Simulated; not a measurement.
# Cs2NaVCl6, PBE +U: a self-consistent calculation at fixed positions

Program: an electronic-structure code (development build), plane waves with its own PAW datasets. The cell matches entry 4514492 of the Crystallography Open Database, at 0.977 times its volume per atom.

## Input

Lengths are in Å, energies in eV and positions fractional. Keys for the starting density, mixing and convergence are left out.

```yaml
crystal:
  lattice:
    - [0.0, 5.13462739, 5.13462739]
    - [5.13462739, 0.0, 5.13462739]
    - [5.13462739, 5.13462739, 0.0]
  atoms:
    - { symbol: Cs, position: [0.25, 0.25, 0.25] }
    - { symbol: Cs, position: [0.75, 0.75, 0.75] }
    - { symbol: Na, position: [0.5, 0.5, 0.5] }
    - { symbol: V, position: [0.0, 0.0, 0.0] }
    - { symbol: Cl, position: [0.23135, 0.76865, 0.76865] }
    - { symbol: Cl, position: [0.76865, 0.23135, 0.76865] }
    - { symbol: Cl, position: [0.76865, 0.23135, 0.23135] }
    - { symbol: Cl, position: [0.23135, 0.76865, 0.23135] }
    - { symbol: Cl, position: [0.76865, 0.76865, 0.23135] }
    - { symbol: Cl, position: [0.23135, 0.23135, 0.76865] }
kpoints:
  mp_grid: { grid: [3, 3, 3], shift: [0.0, 0.0, 0.0] }
magnetization:
  spin_polarized: true
scf:
  occupations: { method: fermi_dirac, width: 0.0329 }
hamiltonian:
  pseudopotentials: { kind: paw }
  xc: pbe
  hubbard:
    projectors: all-electron-ortho-atomic
    sites: [{ species: V, l: d, u_eff: 5.49 }]
basis:
  ecutwfc: 420
```

## Result

- Free energy: -22231.3036 eV per cell, -2223.1304 eV per atom (its zero depends on the PAW datasets)
- Energy extrapolated to zero smearing: -22231.3036 eV per cell
- Valence electrons: 82
- k-points at the start of the run: 14 (the crystal's symmetry wasn't imposed)
- Spin: collinear
- Total spin moment of the cell: about 2.0 μB

Electrons near each atom are the smooth valence density's integral over a sphere (radii in Å: Cs 1.40, Na 1.40, V 1.40, Cl 1.28). The spheres may overlap, only waves up to 11 Å⁻¹ are summed, and the values aren't ionic charges. The spin moments are the program's own, from other spheres that don't overlap.

| Atom | Electrons | Spin moment, μB |
|---|---|---|
| Cs 1 | 6.69 | 0.00 |
| Cs 2 | 6.69 | 0.00 |
| Na 3 | 8.27 | 0.00 |
| V 4 | 12.04 | 1.78 |
| Cl 5 | 6.28 | -0.01 |
| Cl 6 | 6.28 | -0.01 |
| Cl 7 | 6.28 | -0.01 |
| Cl 8 | 6.28 | -0.01 |
| Cl 9 | 6.28 | -0.01 |
| Cl 10 | 6.28 | -0.01 |

Eigenvalues of the Hubbard occupation matrices (spin up; spin down):

- V 4 3d: 0.10 0.29 0.29 0.99 0.99; 0.05 0.05 0.07 0.22 0.22

Long-wave Fourier components of the smooth valence density, as its integral over the cell times exp(-iG·r), in electrons:

| h k l | d, Å | Re | Im |
|---|---|---|---|
| 0 0 1 | 5.929 | 7.30 | 0.00 |
| 0 1 0 | 5.929 | 7.31 | 0.00 |
| 1 0 0 | 5.929 | 7.30 | 0.00 |
| 1 1 1 | 5.929 | 7.30 | 0.00 |
| 0 1 1 | 5.135 | 18.1 | 0.00 |
| 1 0 1 | 5.135 | 18.1 | 0.00 |
| 1 1 0 | 5.135 | 18.1 | 0.00 |
| 0 1 -1 | 3.631 | 16.1 | 0.00 |
| 1 0 -1 | 3.631 | 16.0 | 0.00 |
| 1 1 2 | 3.631 | 16.0 | 0.00 |
| 1 2 1 | 3.631 | 16.1 | 0.00 |
| 1 -1 0 | 3.631 | 16.1 | 0.00 |
| 2 1 1 | 3.631 | 16.0 | 0.00 |
| 0 1 2 | 3.096 | 0.75 | 0.00 |

This state isn't known to be the ground state.
